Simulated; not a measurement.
# Cd2Te4O10, a composed functional: a self-consistent calculation at fixed positions

Program: an electronic-structure code (development build), plane waves with its own PAW datasets. The cell is a known structure type with other elements put in, at an estimated volume. It was generated, and needn't be a real material.

## Input

Lengths are in Å, energies in eV and positions fractional. Keys for the starting density, mixing and convergence are left out.

```yaml
crystal:
  lattice:
    - [4.161874, 5.870919, 0.0]
    - [4.161874, -5.870919, 0.0]
    - [3.063739, 0.0, -5.441703]
  atoms:
    - { symbol: Cd, position: [0.58867, 0.41133, 0.75] }
    - { symbol: Cd, position: [0.41133, 0.58867, 0.25] }
    - { symbol: Te, position: [0.28494, 0.00388, 0.38141] }
    - { symbol: Te, position: [0.99612, 0.71506, 0.11859] }
    - { symbol: Te, position: [0.71506, 0.99612, 0.61859] }
    - { symbol: Te, position: [0.00388, 0.28494, 0.88141] }
    - { symbol: O, position: [0.4752, 0.9204, 0.2771] }
    - { symbol: O, position: [0.0796, 0.5248, 0.2229] }
    - { symbol: O, position: [0.5248, 0.0796, 0.7229] }
    - { symbol: O, position: [0.9204, 0.4752, 0.7771] }
    - { symbol: O, position: [0.4043, 0.2749, 0.1825] }
    - { symbol: O, position: [0.7251, 0.5957, 0.3175] }
    - { symbol: O, position: [0.5957, 0.7251, 0.8175] }
    - { symbol: O, position: [0.2749, 0.4043, 0.6825] }
    - { symbol: O, position: [0.0865, 0.9135, 0.25] }
    - { symbol: O, position: [0.9135, 0.0865, 0.75] }
kpoints:
  mp_grid: { grid: [3, 3, 4], shift: [0.0, 0.0, 0.5] }
magnetization:
  spin_polarized: false
scf:
  occupations: { method: gaussian, width: 0.0128 }
  lower_state_search: "off"
hamiltonian:
  pseudopotentials: { kind: paw }
  xc:
    exchange: { pbe: { weight: 1.0, kappa: 0.782, mu: 0.1381 } }
    correlation: pbesol
basis:
  ecutwfc: 420
```

## Result

- Free energy: -49661.7612 eV per cell, -3103.8601 eV per atom (its zero depends on the PAW datasets)
- Energy extrapolated to zero smearing: -49661.7612 eV per cell
- Valence electrons: 164
- k-points at the start of the run: 12
- Spin: not polarised

Electrons near each atom are the smooth valence density's integral over a sphere (radii in Å: Cd 1.40, Te 1.40, O 0.95). The spheres may overlap, only waves up to 11 Å⁻¹ are summed, and the values aren't ionic charges.

| Atom | Electrons |
|---|---|
| Cd 1 | 18.52 |
| Cd 2 | 18.52 |
| Te 3 | 15.62 |
| Te 4 | 15.62 |
| Te 5 | 15.62 |
| Te 6 | 15.62 |
| O 7 | 5.83 |
| O 8 | 5.83 |
| O 9 | 5.83 |
| O 10 | 5.83 |
| O 11 | 5.82 |
| O 12 | 5.82 |
| O 13 | 5.82 |
| O 14 | 5.82 |
| O 15 | 5.88 |
| O 16 | 5.88 |

Long-wave Fourier components of the smooth valence density, as its integral over the cell times exp(-iG·r), in electrons:

| h k l | d, Å | Re | Im |
|---|---|---|---|
| 0 1 0 | 6.171 | -11.8 | 0.00 |
| 1 0 0 | 6.171 | -11.8 | 0.00 |
| 1 -1 0 | 5.871 | 4.72 | 0.00 |
| 0 1 1 | 5.332 | 19.5 | 0.00 |
| 1 0 1 | 5.332 | -19.5 | 0.00 |
| 1 -1 1 | 3.991 | -17.4 | 0.00 |
| 1 -1 -1 | 3.991 | 17.4 | 0.00 |
| 1 1 0 | 3.627 | 5.42 | 0.00 |
| 1 -2 0 | 3.445 | -20.4 | 0.00 |
| 2 -1 0 | 3.445 | -20.4 | 0.00 |
| 0 1 -1 | 3.432 | -54.4 | 0.00 |
| 1 0 -1 | 3.432 | 54.4 | 0.00 |
| 0 2 1 | 3.350 | -56.9 | 0.00 |
| 2 0 1 | 3.350 | 56.9 | 0.00 |

This state isn't known to be the ground state.
